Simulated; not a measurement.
# Se4Pb2Bi2, a composed functional: a self-consistent calculation at fixed positions

Program: an electronic-structure code (development build), plane waves with its own PAW datasets. The cell is a known structure type with other elements put in, at an estimated volume. It was generated, and needn't be a real material.

## Input

Lengths are in Å, energies in eV and positions fractional. Keys for the starting density, mixing and convergence are left out.

```yaml
crystal:
  lattice:
    - [3.85068, 4.659371, 0.0]
    - [3.85068, -4.659371, 0.0]
    - [-1.876002, 0.0, -5.685828]
  atoms:
    - { symbol: Se, position: [0.961, 0.961, 0.462] }
    - { symbol: Se, position: [0.551, 0.551, 0.472] }
    - { symbol: Se, position: [0.173, 0.661, 0.124] }
    - { symbol: Se, position: [0.661, 0.173, 0.124] }
    - { symbol: Pb, position: [0.12, 0.12, 0.0] }
    - { symbol: Pb, position: [0.641, 0.641, 0.022] }
    - { symbol: Bi, position: [0.505, 0.057, 0.58] }
    - { symbol: Bi, position: [0.057, 0.505, 0.58] }
kpoints:
  mp_grid: { grid: [2, 2, 2], shift: [0, 0, 0] }
magnetization:
  spin_polarized: false
scf:
  occupations: { method: fermi_dirac }
hamiltonian:
  pseudopotentials: { kind: paw }
  xc:
    exchange: pbe
    correlation: pbe
    exx: { coeff: 0.133, omega: 0.198 }
basis:
  ecutwfc: 420
```

## Result

The hybrid ran on the mesh above. Its free energy and density were then corrected to a 3×3×3 mesh, by adding the change that a PBE run showed between the two meshes.

- Free energy: -70493.1319 eV per cell, -8811.6415 eV per atom (its zero depends on the PAW datasets)
- Valence electrons: 122
- k-points at the start of the run: 6
- Spin: not polarised

Electrons near each atom are the smooth valence density's integral over a sphere (radii in Å: Se 1.40, Pb 1.40, Bi 1.40). The spheres may overlap, only waves up to 11 Å⁻¹ are summed, and the values aren't ionic charges.

| Atom | Electrons |
|---|---|
| Se 1 | 14.94 |
| Se 2 | 14.94 |
| Se 3 | 14.96 |
| Se 4 | 14.96 |
| Pb 5 | 11.88 |
| Pb 6 | 11.91 |
| Bi 7 | 12.66 |
| Bi 8 | 12.66 |

Long-wave Fourier components of the smooth valence density, as its integral over the cell times exp(-iG·r), in electrons:

| h k l | d, Å | Re | Im |
|---|---|---|---|
| 0 1 0 | 5.753 | -0.31 | 4.54 |
| 1 0 0 | 5.753 | -0.31 | 4.54 |
| 0 0 1 | 5.686 | -6.18 | -15.6 |
| 1 -1 0 | 4.659 | -0.19 | 0.00 |
| 0 1 -1 | 4.659 | -3.02 | -4.06 |
| 1 0 -1 | 4.659 | -3.02 | -4.06 |
| 1 1 0 | 3.657 | 14.1 | 9.05 |
| 1 1 -1 | 3.638 | -7.47 | 13.8 |
| 0 1 1 | 3.622 | 4.12 | -3.32 |
| 1 0 1 | 3.622 | 4.12 | -3.32 |
| 1 -1 1 | 3.604 | -7.96 | 2.29 |
| 1 -1 -1 | 3.604 | -7.96 | -2.29 |
| 0 2 0 | 2.877 | 19.3 | -39.1 |
| 2 0 0 | 2.877 | 19.3 | -39.1 |

This state isn't known to be the ground state.
